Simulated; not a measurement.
# Ca6Cl4Se6, PBE: a self-consistent calculation at fixed positions

Program: an electronic-structure code (development build), plane waves with its own PAW datasets. The cell is a known structure type with other elements put in, then strained and with its atoms displaced. It was generated, and needn't be a real material.

## Input

Lengths are in Å, energies in eV and positions fractional. Keys for the starting density, mixing and convergence are left out.

```yaml
crystal:
  lattice:
    - [0.014162, 4.180202, -0.010865]
    - [8.773165, -2.060361, -0.061583]
    - [1.57836, 0.031951, -10.38561]
  atoms:
    - { symbol: Ca, position: [0.378997, 0.761502, 0.475929] }
    - { symbol: Ca, position: [0.633178, 0.215552, 0.502813] }
    - { symbol: Ca, position: [0.688353, 0.357955, 0.854484] }
    - { symbol: Ca, position: [0.327708, 0.632783, 0.15105] }
    - { symbol: Ca, position: [0.510859, 0.934962, 0.830076] }
    - { symbol: Ca, position: [0.549662, 0.067317, 0.169417] }
    - { symbol: Cl, position: [0.804356, 0.540771, 0.627386] }
    - { symbol: Cl, position: [0.25157, 0.464654, 0.390225] }
    - { symbol: Se, position: [0.082251, 0.141594, 0.942365] }
    - { symbol: Se, position: [0.932737, 0.8698, 0.030516] }
    - { symbol: Cl, position: [0.274096, 0.583659, 0.893845] }
    - { symbol: Cl, position: [0.71618, 0.398434, 0.13125] }
    - { symbol: Se, position: [0.965895, 0.946846, 0.612649] }
    - { symbol: Se, position: [0.057823, 0.042008, 0.384797] }
    - { symbol: Se, position: [0.115059, 0.200684, 0.722074] }
    - { symbol: Se, position: [0.872267, 0.805039, 0.280989] }
kpoints:
  mp_grid: { grid: [5, 2, 2], shift: [0.5, 0.5, 0.0] }
magnetization:
  spin_polarized: false
scf:
  occupations: { method: fermi_dirac }
  lower_state_search: "off"
hamiltonian:
  pseudopotentials: { kind: paw }
  xc: pbe
basis:
  ecutwfc: 420
```

## Result

- Free energy: -48055.0497 eV per cell, -3003.4406 eV per atom (its zero depends on the PAW datasets)
- Energy extrapolated to zero smearing: -48054.9623 eV per cell
- Valence electrons: 184
- k-points at the start of the run: 10
- Spin: not polarised

Electrons near each atom are the smooth valence density's integral over a sphere (radii in Å: Ca 1.40, Cl 1.28, Se 1.40). The spheres may overlap, only waves up to 11 Å⁻¹ are summed, and the values aren't ionic charges.

| Atom | Electrons |
|---|---|
| Ca 1 | 8.41 |
| Ca 2 | 8.38 |
| Ca 3 | 8.48 |
| Ca 4 | 8.44 |
| Ca 5 | 8.46 |
| Ca 6 | 8.44 |
| Cl 7 | 6.23 |
| Cl 8 | 6.24 |
| Se 9 | 15.33 |
| Se 10 | 15.20 |
| Cl 11 | 6.23 |
| Cl 12 | 6.23 |
| Se 13 | 15.17 |
| Se 14 | 15.23 |
| Se 15 | 15.24 |
| Se 16 | 15.22 |

Long-wave Fourier components of the smooth valence density, as its integral over the cell times exp(-iG·r), in electrons:

| h k l | d, Å | Re | Im |
|---|---|---|---|
| 0 0 1 | 10.373 | 2.15 | 0.75 |
| 0 1 0 | 8.670 | 42.5 | -0.46 |
| 0 1 1 | 7.238 | 22.5 | -1.01 |
| 0 1 -1 | 6.189 | -31.0 | -2.51 |
| 0 0 2 | 5.187 | 5.27 | 6.47 |
| 0 1 2 | 4.797 | 15.6 | 5.06 |
| 0 2 0 | 4.335 | 4.29 | 0.49 |
| 0 2 1 | 4.245 | -0.69 | 0.41 |
| 0 1 -2 | 4.171 | -2.56 | -0.90 |
| 1 0 0 | 4.069 | 36.9 | 0.84 |
| 1 -1 0 | 4.058 | 39.2 | 2.31 |
| 1 0 1 | 3.843 | 3.60 | 6.41 |
| 1 -1 -1 | 3.821 | 3.48 | 0.84 |
| 0 2 -1 | 3.793 | -4.87 | 2.15 |

This state isn't known to be the ground state.
